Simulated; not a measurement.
# Mo2Ru2O8, PBE with spin-orbit coupling: a self-consistent calculation at fixed positions

Program: an electronic-structure code (development build), plane waves with its own PAW datasets. The cell is a known structure type with other elements put in, at an estimated volume. It was generated, and needn't be a real material.

## Input

Lengths are in Å, energies in eV and positions fractional. Keys for the starting density, mixing and convergence are left out.

```yaml
crystal:
  lattice:
    - [4.76634, 0.0, 0.0]
    - [0.0, 5.816207, 0.0]
    - [-0.045722, 0.0, 5.02809]
  atoms:
    - { symbol: Mo, position: [0.0, 0.185, 0.25] }
    - { symbol: Mo, position: [0.0, 0.815, 0.75] }
    - { symbol: Ru, position: [0.5, 0.67338, 0.25] }
    - { symbol: Ru, position: [0.5, 0.32662, 0.75] }
    - { symbol: O, position: [0.2179, 0.8928, 0.0646] }
    - { symbol: O, position: [0.7821, 0.8928, 0.4354] }
    - { symbol: O, position: [0.7821, 0.1072, 0.9354] }
    - { symbol: O, position: [0.2179, 0.1072, 0.5646] }
    - { symbol: O, position: [0.2551, 0.3772, 0.1021] }
    - { symbol: O, position: [0.7449, 0.3772, 0.3979] }
    - { symbol: O, position: [0.7449, 0.6228, 0.8979] }
    - { symbol: O, position: [0.2551, 0.6228, 0.6021] }
kpoints:
  mp_grid: { grid: [4, 3, 4], shift: [0.5, 0.5, 0.0] }
magnetization:
  noncollinear: true
  spin_orbit: true
scf:
  occupations: { method: fermi_dirac }
hamiltonian:
  pseudopotentials: { kind: paw_fr }
  xc: pbe
basis:
  ecutwfc: 420
```

## Result

- Free energy: -26210.8587 eV per cell, -2184.2382 eV per atom (its zero depends on the PAW datasets)
- Energy extrapolated to zero smearing: -26210.7456 eV per cell
- Valence electrons: 108
- k-points at the start of the run: 16
- Spin: spinor wavefunctions, with every site's spin moment under 0.01 μB

Electrons near each atom are the smooth valence density's integral over a sphere (radii in Å: Mo 1.40, Ru 1.40, O 0.95). The spheres may overlap, only waves up to 11 Å⁻¹ are summed, and the values aren't ionic charges.

| Atom | Electrons |
|---|---|
| Mo 1 | 13.62 |
| Mo 2 | 13.62 |
| Ru 3 | 15.03 |
| Ru 4 | 15.03 |
| O 5 | 5.71 |
| O 6 | 5.71 |
| O 7 | 5.71 |
| O 8 | 5.71 |
| O 9 | 5.72 |
| O 10 | 5.72 |
| O 11 | 5.72 |
| O 12 | 5.72 |

Long-wave Fourier components of the smooth valence density, as its integral over the cell times exp(-iG·r), in electrons:

| h k l | d, Å | Re | Im |
|---|---|---|---|
| 0 1 0 | 5.816 | -2.00 | 0.00 |
| 1 0 0 | 4.766 | -0.83 | 0.00 |
| 0 1 1 | 3.804 | -0.10 | 0.00 |
| 0 1 -1 | 3.804 | 0.10 | 0.00 |
| 1 1 0 | 3.687 | 20.9 | 0.00 |
| 1 -1 0 | 3.687 | 20.9 | 0.00 |
| 1 1 -1 | 2.983 | 29.5 | 0.00 |
| 1 -1 -1 | 2.983 | -29.5 | 0.00 |
| 1 1 1 | 2.963 | -29.1 | 0.00 |
| 1 -1 1 | 2.963 | 29.1 | 0.00 |
| 0 2 0 | 2.908 | -16.3 | 0.00 |
| 0 2 1 | 2.517 | -6.91 | 0.00 |
| 0 2 -1 | 2.517 | 6.91 | 0.00 |
| 0 0 2 | 2.514 | -13.3 | 0.00 |

This state isn't known to be the ground state.
